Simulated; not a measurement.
# Mn2I6Rb2, PBEsol: a self-consistent calculation at fixed positions

Program: an electronic-structure code (development build), plane waves with its own PAW datasets. The cell is a known structure type with other elements put in, then strained and with its atoms displaced. It was generated, and needn't be a real material.

## Input

Lengths are in Å, energies in eV and positions fractional. Keys for the starting density, mixing and convergence are left out.

```yaml
crystal:
  lattice:
    - [3.973343, 6.903611, 0.003445]
    - [-3.987147, 6.911581, -0.042789]
    - [0.038835, -0.01908, 6.701645]
  atoms:
    - { symbol: Mn, position: [0.978354, 0.995917, 0.985324] }
    - { symbol: Mn, position: [0.012827, 0.989248, 0.486365] }
    - { symbol: I, position: [0.149386, 0.168602, 0.239685] }
    - { symbol: I, position: [0.818205, 0.327873, 0.770195] }
    - { symbol: I, position: [0.71593, 0.146766, 0.255755] }
    - { symbol: I, position: [0.841305, 0.828604, 0.731868] }
    - { symbol: I, position: [0.163983, 0.677157, 0.25364] }
    - { symbol: I, position: [0.324888, 0.842386, 0.758816] }
    - { symbol: Rb, position: [0.345345, 0.338256, 0.733746] }
    - { symbol: Rb, position: [0.67969, 0.629542, 0.224309] }
kpoints:
  mp_grid: { grid: [3, 3, 3], shift: [0.0, 0.5, 0.0] }
magnetization:
  spin_polarized: false
scf:
  occupations: { method: gaussian, width: 0.0203 }
  lower_state_search: "off"
hamiltonian:
  pseudopotentials: { kind: paw }
  xc: pbesol
total_charge: -2
basis:
  ecutwfc: 420
```

## Result

- Free energy: -58754.1778 eV per cell, -5875.4178 eV per atom (its zero depends on the PAW datasets)
- Energy extrapolated to zero smearing: -58754.1767 eV per cell
- Valence electrons: 152
- k-points at the start of the run: 14
- Spin: not polarised

Electrons near each atom are the smooth valence density's integral over a sphere (radii in Å: Mn 1.40, I 1.40, Rb 1.40). The spheres may overlap, only waves up to 11 Å⁻¹ are summed, and the values aren't ionic charges.

| Atom | Electrons |
|---|---|
| Mn 1 | 14.45 |
| Mn 2 | 14.44 |
| I 3 | 15.18 |
| I 4 | 15.18 |
| I 5 | 15.25 |
| I 6 | 15.18 |
| I 7 | 15.19 |
| I 8 | 15.17 |
| Rb 9 | 7.45 |
| Rb 10 | 7.46 |

Long-wave Fourier components of the smooth valence density, as its integral over the cell times exp(-iG·r), in electrons:

| h k l | d, Å | Re | Im |
|---|---|---|---|
| 1 1 0 | 6.907 | 43.3 | 0.43 |
| 0 1 0 | 6.903 | 37.1 | 1.34 |
| 1 0 0 | 6.891 | 41.6 | 3.97 |
| 0 0 1 | 6.701 | 1.55 | -0.05 |
| 0 1 -1 | 4.840 | 10.9 | -1.89 |
| 1 1 -1 | 4.824 | -7.45 | -1.78 |
| 1 0 1 | 4.822 | -10.6 | -3.24 |
| 1 1 1 | 4.796 | 9.54 | -6.47 |
| 1 0 -1 | 4.787 | 10.3 | 9.08 |
| 0 1 1 | 4.777 | -13.3 | -2.42 |
| 1 2 0 | 3.989 | 9.64 | 1.02 |
| 2 1 0 | 3.983 | 10.9 | 7.83 |
| 1 -1 0 | 3.980 | 10.8 | 0.19 |
| 2 2 0 | 3.454 | -13.4 | 2.80 |

This state isn't known to be the ground state.
